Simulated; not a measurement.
# W4O6, BLYP: a self-consistent calculation at fixed positions

Program: an electronic-structure code (development build), plane waves with its own PAW datasets. The cell is a known structure type with other elements put in, at an estimated volume. It was generated, and needn't be a real material.

## Input

Lengths are in Å, energies in eV and positions fractional. Keys for the starting density, mixing and convergence are left out.

```yaml
crystal:
  lattice:
    - [2.57161705, 4.45417069, 0.0]
    - [-2.57161705, 4.45417069, 0.0]
    - [0.0, -2.96944713, 4.7067491]
  atoms:
    - { symbol: W, position: [0.3472, 0.3472, 0.0416] }
    - { symbol: W, position: [0.1528, 0.1528, 0.4584] }
    - { symbol: W, position: [0.6528, 0.6528, 0.9584] }
    - { symbol: W, position: [0.8472, 0.8472, 0.5416] }
    - { symbol: O, position: [0.5586, 0.9414, 0.75] }
    - { symbol: O, position: [0.25, 0.5586, 0.75] }
    - { symbol: O, position: [0.9414, 0.25, 0.75] }
    - { symbol: O, position: [0.4414, 0.0586, 0.25] }
    - { symbol: O, position: [0.75, 0.4414, 0.25] }
    - { symbol: O, position: [0.0586, 0.75, 0.25] }
kpoints:
  mp_grid: { grid: [4, 4, 4], shift: [0.0, 0.0, 0.0] }
magnetization:
  spin_polarized: false
scf:
  occupations: { method: gaussian, width: 0.022 }
  lower_state_search: "off"
hamiltonian:
  pseudopotentials: { kind: paw }
  xc: blyp
basis:
  ecutwfc: 420
```

## Result

- Free energy: -45047.5753 eV per cell, -4504.7575 eV per atom (its zero depends on the PAW datasets)
- Energy extrapolated to zero smearing: -45047.5744 eV per cell
- Valence electrons: 92
- k-points at the start of the run: 13
- Spin: not polarised

Electrons near each atom are the smooth valence density's integral over a sphere (radii in Å: W 1.40, O 0.95). The spheres may overlap, only waves up to 11 Å⁻¹ are summed, and the values aren't ionic charges.

| Atom | Electrons |
|---|---|
| W 1 | 13.00 |
| W 2 | 13.00 |
| W 3 | 13.00 |
| W 4 | 13.00 |
| O 5 | 5.89 |
| O 6 | 5.89 |
| O 7 | 5.89 |
| O 8 | 5.89 |
| O 9 | 5.89 |
| O 10 | 5.89 |

Long-wave Fourier components of the smooth valence density, as its integral over the cell times exp(-iG·r), in electrons:

| h k l | d, Å | Re | Im |
|---|---|---|---|
| 0 1 -1 | 3.767 | -15.2 | 0.00 |
| 1 0 -1 | 3.767 | -15.2 | 0.00 |
| 1 1 0 | 3.767 | -15.2 | 0.00 |
| 1 1 -2 | 2.767 | -18.1 | 0.00 |
| 0 1 1 | 2.767 | -18.1 | 0.00 |
| 1 0 1 | 2.767 | -18.1 | 0.00 |
| 1 -1 0 | 2.572 | 12.7 | 0.00 |
| 1 2 -1 | 2.572 | 12.7 | 0.00 |
| 2 1 -1 | 2.572 | 12.7 | 0.00 |
| 0 0 2 | 2.353 | -3.56 | 0.00 |
| 1 2 0 | 2.257 | -17.8 | 0.00 |
| 1 2 -2 | 2.257 | 17.8 | 0.00 |
| 1 -1 1 | 2.257 | -17.8 | 0.00 |
| 1 -1 -1 | 2.257 | 17.8 | 0.00 |

This state isn't known to be the ground state.
